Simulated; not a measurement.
# O8InW2Cs, a composed functional: a self-consistent calculation at fixed positions

Program: an electronic-structure code (development build), plane waves with its own PAW datasets. The cell is a known structure type with other elements put in, at an estimated volume. It was generated, and needn't be a real material.

## Input

Lengths are in Å, energies in eV and positions fractional. Keys for the starting density, mixing and convergence are left out.

```yaml
crystal:
  lattice:
    - [5.975676, 0.0, 0.0]
    - [-2.987838, 5.175089, 0.0]
    - [0.0, 0.0, 7.774518]
  atoms:
    - { symbol: O, position: [0.3333, 0.6667, 0.5] }
    - { symbol: O, position: [0.6667, 0.3333, 0.5] }
    - { symbol: In, position: [0.0, 0.0, 0.0] }
    - { symbol: W, position: [0.3333, 0.6667, 0.244] }
    - { symbol: W, position: [0.6667, 0.3333, 0.756] }
    - { symbol: O, position: [0.16, 0.84, 0.19] }
    - { symbol: O, position: [0.16, 0.32, 0.19] }
    - { symbol: O, position: [0.68, 0.84, 0.19] }
    - { symbol: O, position: [0.84, 0.16, 0.81] }
    - { symbol: O, position: [0.32, 0.16, 0.81] }
    - { symbol: O, position: [0.84, 0.68, 0.81] }
    - { symbol: Cs, position: [0.0, 0.0, 0.5] }
kpoints:
  mp_grid: { grid: [4, 4, 3], shift: [0.0, 0.0, 0.0] }
magnetization:
  spin_polarized: false
scf:
  occupations: { method: fermi_dirac }
  lower_state_search: "off"
hamiltonian:
  pseudopotentials: { kind: paw }
  xc:
    exchange: { pbe: { weight: 1.0, kappa: 1.108, mu: 0.2249 } }
    correlation: pbe
basis:
  ecutwfc: 420
```

## Result

- Free energy: -36642.0564 eV per cell, -3053.5047 eV per atom (its zero depends on the PAW datasets)
- Energy extrapolated to zero smearing: -36642.0564 eV per cell
- Valence electrons: 98
- k-points at the start of the run: 17
- Spin: not polarised

Electrons near each atom are the smooth valence density's integral over a sphere (radii in Å: O 0.95, In 1.40, W 1.40, Cs 1.40). The spheres may overlap, only waves up to 11 Å⁻¹ are summed, and the values aren't ionic charges.

| Atom | Electrons |
|---|---|
| O 1 | 5.48 |
| O 2 | 5.48 |
| In 3 | 11.32 |
| W 4 | 13.16 |
| W 5 | 13.16 |
| O 6 | 5.71 |
| O 7 | 5.71 |
| O 8 | 5.71 |
| O 9 | 5.71 |
| O 10 | 5.71 |
| O 11 | 5.71 |
| Cs 12 | 6.74 |

Long-wave Fourier components of the smooth valence density, as the integral over the cell of the density times exp(-iG·r), in electrons:

| h k l | d, Å | Re | Im |
|---|---|---|---|
| 0 0 1 | 7.774 | 6.00 | 0.00 |
| 1 0 0 | 5.175 | 7.25 | 0.00 |
| 0 1 0 | 5.175 | 7.25 | 0.00 |
| 1 -1 0 | 5.175 | 7.23 | 0.00 |
| 1 0 1 | 4.308 | -12.5 | 0.00 |
| 1 0 -1 | 4.308 | 36.1 | 0.00 |
| 0 1 1 | 4.308 | 36.1 | 0.00 |
| 0 1 -1 | 4.308 | -12.5 | 0.00 |
| 1 -1 1 | 4.308 | 36.1 | 0.00 |
| 1 -1 -1 | 4.308 | -12.5 | 0.00 |
| 0 0 2 | 3.887 | -16.5 | 0.00 |
| 0 1 2 | 3.108 | 15.3 | 0.00 |
| 0 1 -2 | 3.108 | 3.52 | 0.00 |
| 1 0 2 | 3.108 | 3.52 | 0.00 |

This state isn't known to be the ground state.
